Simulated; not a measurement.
# Si4Ga8, a composed functional: a self-consistent calculation at fixed positions

Program: an electronic-structure code (development build), plane waves with its own PAW datasets. The cell is a known structure type with other elements put in, then strained and with its atoms displaced. It was generated, and needn't be a real material.

## Input

Lengths are in Å, energies in eV and positions fractional. Keys for the starting density, mixing and convergence are left out.

```yaml
crystal:
  lattice:
    - [5.695751, 0.001454, -0.038053]
    - [0.001454, 5.700623, -0.05526]
    - [-0.038053, -0.05526, 5.731876]
  atoms:
    - { symbol: Si, position: [0.972758, 0.009572, 0.994206] }
    - { symbol: Si, position: [0.502776, 0.991924, 0.4556] }
    - { symbol: Si, position: [0.486689, 0.490619, 0.006968] }
    - { symbol: Si, position: [0.978753, 0.504764, 0.479423] }
    - { symbol: Ga, position: [0.368478, 0.387961, 0.375043] }
    - { symbol: Ga, position: [0.116889, 0.6089, 0.875505] }
    - { symbol: Ga, position: [0.920863, 0.143493, 0.607179] }
    - { symbol: Ga, position: [0.58695, 0.880414, 0.130457] }
    - { symbol: Ga, position: [0.617105, 0.615134, 0.613902] }
    - { symbol: Ga, position: [0.859869, 0.360993, 0.10555] }
    - { symbol: Ga, position: [0.137559, 0.863426, 0.341722] }
    - { symbol: Ga, position: [0.407826, 0.117533, 0.85674] }
kpoints:
  mp_grid: { grid: [3, 3, 3], shift: [0.0, 0.0, 0.5] }
magnetization:
  spin_polarized: false
scf:
  occupations: { method: methfessel_paxton, width: 0.028 }
  lower_state_search: "off"
hamiltonian:
  pseudopotentials: { kind: paw }
  xc: { exchange: { rpw86: 0.69, slater: 0.31 }, correlation: pbe }
basis:
  ecutwfc: 420
```

## Result

- Free energy: -32676.4295 eV per cell, -2723.0358 eV per atom (its zero depends on the PAW datasets)
- Energy extrapolated to zero smearing: -32676.4294 eV per cell
- Valence electrons: 120
- k-points at the start of the run: 14
- Spin: not polarised

Electrons near each atom are the smooth valence density's integral over a sphere (radii in Å: Si 1.40, Ga 1.40). The spheres may overlap, only waves up to 11 Å⁻¹ are summed, and the values aren't ionic charges.

| Atom | Electrons |
|---|---|
| Si 1 | 3.78 |
| Si 2 | 4.03 |
| Si 3 | 3.90 |
| Si 4 | 3.92 |
| Ga 5 | 12.40 |
| Ga 6 | 12.26 |
| Ga 7 | 12.31 |
| Ga 8 | 12.66 |
| Ga 9 | 12.34 |
| Ga 10 | 12.54 |
| Ga 11 | 12.38 |
| Ga 12 | 12.27 |

Long-wave Fourier components of the smooth valence density, as its integral over the cell times exp(-iG·r), in electrons:

| h k l | d, Å | Re | Im |
|---|---|---|---|
| 0 0 1 | 5.731 | 0.28 | -2.63 |
| 0 1 0 | 5.700 | -2.13 | -1.69 |
| 1 0 0 | 5.695 | -2.40 | -2.47 |
| 0 1 -1 | 4.081 | -1.78 | 2.57 |
| 1 0 -1 | 4.067 | 0.54 | 0.52 |
| 1 1 0 | 4.029 | 1.36 | -4.32 |
| 1 -1 0 | 4.028 | -5.31 | 1.85 |
| 1 0 1 | 4.013 | -2.28 | 3.47 |
| 0 1 1 | 4.003 | 5.32 | -2.34 |
| 1 1 -1 | 3.333 | -19.7 | 7.05 |
| 1 -1 1 | 3.302 | -25.7 | -0.08 |
| 1 -1 -1 | 3.289 | -27.1 | -3.12 |
| 1 1 1 | 3.261 | -19.3 | -1.32 |
| 0 0 2 | 2.865 | 3.04 | 0.36 |

This state isn't known to be the ground state.
